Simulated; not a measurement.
# P6N9, LDA: a self-consistent calculation at fixed positions

Program: an electronic-structure code (development build), plane waves with its own PAW datasets. The cell is a crystal's, with a point defect. It was generated, and needn't be a real material.

## Input

Lengths are in Å, energies in eV and positions fractional. Keys for the starting density, mixing and convergence are left out.

```yaml
crystal:
  lattice:
    - [4.17427, 2.997682, 0.005045]
    - [4.178098, -3.00301, -0.005216]
    - [-0.072326, -3.014802, -8.524102]
  atoms:
    - { symbol: P, position: [0.504145, 0.494985, 0.005679] }
    - { symbol: P, position: [0.988383, 0.518877, 0.489619] }
    - { symbol: P, position: [0.028581, 0.929594, 0.688505] }
    - { symbol: P, position: [0.129837, 0.343068, 0.197105] }
    - { symbol: P, position: [0.455399, 0.082641, 0.810554] }
    - { symbol: P, position: [0.38787, 0.664788, 0.302863] }
    - { symbol: "N", position: [0.715333, 0.017692, 0.730552] }
    - { symbol: "N", position: [0.254855, 0.998404, 0.228632] }
    - { symbol: "N", position: [0.009154, 0.828044, 0.534193] }
    - { symbol: "N", position: [0.832612, 0.482466, 0.042329] }
    - { symbol: "N", position: [0.671619, 0.481789, 0.430132] }
    - { symbol: "N", position: [0.317095, 0.799206, 0.840094] }
    - { symbol: "N", position: [0.181819, 0.477621, 0.355459] }
    - { symbol: "N", position: [0.168233, 0.224892, 0.648557] }
    - { symbol: "N", position: [0.377533, 0.476156, 0.159001] }
kpoints:
  mp_grid: { grid: [4, 4, 2], shift: [0.0, 0.5, 0.0] }
magnetization:
  spin_polarized: false
scf:
  occupations: { method: fermi_dirac }
  lower_state_search: "off"
hamiltonian:
  pseudopotentials: { kind: paw }
  xc: lda
basis:
  ecutwfc: 420
```

## Result

- Free energy: -7721.7028 eV per cell, -514.7802 eV per atom (its zero depends on the PAW datasets)
- Energy extrapolated to zero smearing: -7721.6644 eV per cell
- Valence electrons: 75
- k-points at the start of the run: 16
- Spin: not polarised

Electrons near each atom are the smooth valence density's integral over a sphere (radii in Å: P 1.39, N 1.02). The spheres may overlap, only waves up to 11 Å⁻¹ are summed, and the values aren't ionic charges.

| Atom | Electrons |
|---|---|
| P 1 | 6.27 |
| P 2 | 6.61 |
| P 3 | 7.08 |
| P 4 | 7.07 |
| P 5 | 6.13 |
| P 6 | 7.57 |
| N 7 | 5.18 |
| N 8 | 5.29 |
| N 9 | 5.17 |
| N 10 | 5.13 |
| N 11 | 5.28 |
| N 12 | 5.25 |
| N 13 | 5.34 |
| N 14 | 5.23 |
| N 15 | 5.41 |

Long-wave Fourier components of the smooth valence density, as its integral over the cell times exp(-iG·r), in electrons:

| h k l | d, Å | Re | Im |
|---|---|---|---|
| 0 0 1 | 8.519 | -4.97 | -2.63 |
| 1 0 -1 | 4.692 | -4.12 | -2.09 |
| 0 1 0 | 4.691 | -8.04 | 0.98 |
| 0 1 1 | 4.685 | -3.11 | 18.0 |
| 1 0 0 | 4.673 | 1.98 | -12.3 |
| 0 0 2 | 4.260 | -6.31 | -2.47 |
| 1 1 0 | 4.176 | 2.42 | -1.96 |
| 1 1 -1 | 3.763 | 5.54 | -4.27 |
| 1 1 1 | 3.737 | -1.78 | -5.83 |
| 1 0 -2 | 3.712 | 6.15 | 20.7 |
| 0 1 -1 | 3.704 | -0.35 | -18.6 |
| 0 1 2 | 3.696 | -21.7 | -0.67 |
| 1 0 1 | 3.683 | -16.3 | 1.65 |
| 1 -1 -1 | 3.000 | -3.16 | 3.40 |

This state isn't known to be the ground state.
